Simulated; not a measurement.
# Zn4Lu2, a composed functional: a self-consistent calculation at fixed positions

Program: an electronic-structure code (development build), plane waves with its own PAW datasets. The cell is a known structure type with other elements put in, at an estimated volume, with no exact symmetry. It was generated, and needn't be a real material.

## Input

Lengths are in Å, energies in eV and positions fractional. Keys for the starting density, mixing and convergence are left out.

```yaml
crystal:
  lattice:
    - [-0.0053682, 3.89733537, 3.70422781]
    - [3.90652087, 0.00060153, 3.69825807]
    - [3.76760964, 3.75245341, 0.13951276]
  atoms:
    - { symbol: Zn, position: [0.623537, 0.618028, 0.633648] }
    - { symbol: Zn, position: [0.125089, 0.62177, 0.618449] }
    - { symbol: Zn, position: [0.623849, 0.627227, 0.113168] }
    - { symbol: Zn, position: [0.60936, 0.131851, 0.629991] }
    - { symbol: Lu, position: [0.993119, 0.000408, 0.010144] }
    - { symbol: Lu, position: [0.256592, 0.246332, 0.261351] }
kpoints:
  mp_grid: { grid: [4, 4, 4], shift: [0.0, 0.0, 0.0] }
magnetization:
  spin_polarized: false
scf:
  occupations: { method: tetrahedron }
  lower_state_search: "off"
hamiltonian:
  pseudopotentials: { kind: paw }
  xc: { exchange: b88, correlation: vwn5 }
basis:
  ecutwfc: 420
```

## Result

- Free energy: -43149.6759 eV per cell, -7191.6127 eV per atom (its zero depends on the PAW datasets)
- Valence electrons: 98
- k-points at the start of the run: 36
- Spin: not polarised

Electrons near each atom are the smooth valence density's integral over a sphere (radii in Å: Zn 1.40, Lu 1.40). The spheres may overlap, only waves up to 11 Å⁻¹ are summed, and the values aren't ionic charges.

| Atom | Electrons |
|---|---|
| Zn 1 | 11.49 |
| Zn 2 | 11.49 |
| Zn 3 | 11.51 |
| Zn 4 | 11.50 |
| Lu 5 | 22.98 |
| Lu 6 | 22.98 |

Long-wave Fourier components of the smooth valence density, as its integral over the cell times exp(-iG·r), in electrons:

| h k l | d, Å | Re | Im |
|---|---|---|---|
| 1 1 1 | 4.399 | 9.26 | 4.68 |
| 1 0 0 | 4.399 | 4.64 | -6.25 |
| 0 1 0 | 4.389 | 6.11 | -7.01 |
| 0 0 1 | 4.181 | 5.51 | -6.57 |
| 0 1 1 | 3.836 | 0.61 | -0.40 |
| 1 0 1 | 3.820 | -0.84 | 1.77 |
| 1 1 0 | 3.628 | -0.29 | 1.15 |
| 1 -1 0 | 2.761 | 32.6 | -1.40 |
| 1 2 1 | 2.686 | 31.8 | -0.61 |
| 2 1 1 | 2.685 | 31.7 | -0.76 |
| 1 1 2 | 2.656 | 31.5 | -3.87 |
| 1 0 -1 | 2.588 | 31.0 | 4.47 |
| 0 1 -1 | 2.579 | 30.9 | 3.78 |
| 0 2 1 | 2.340 | 25.3 | 23.4 |

This state isn't known to be the ground state.
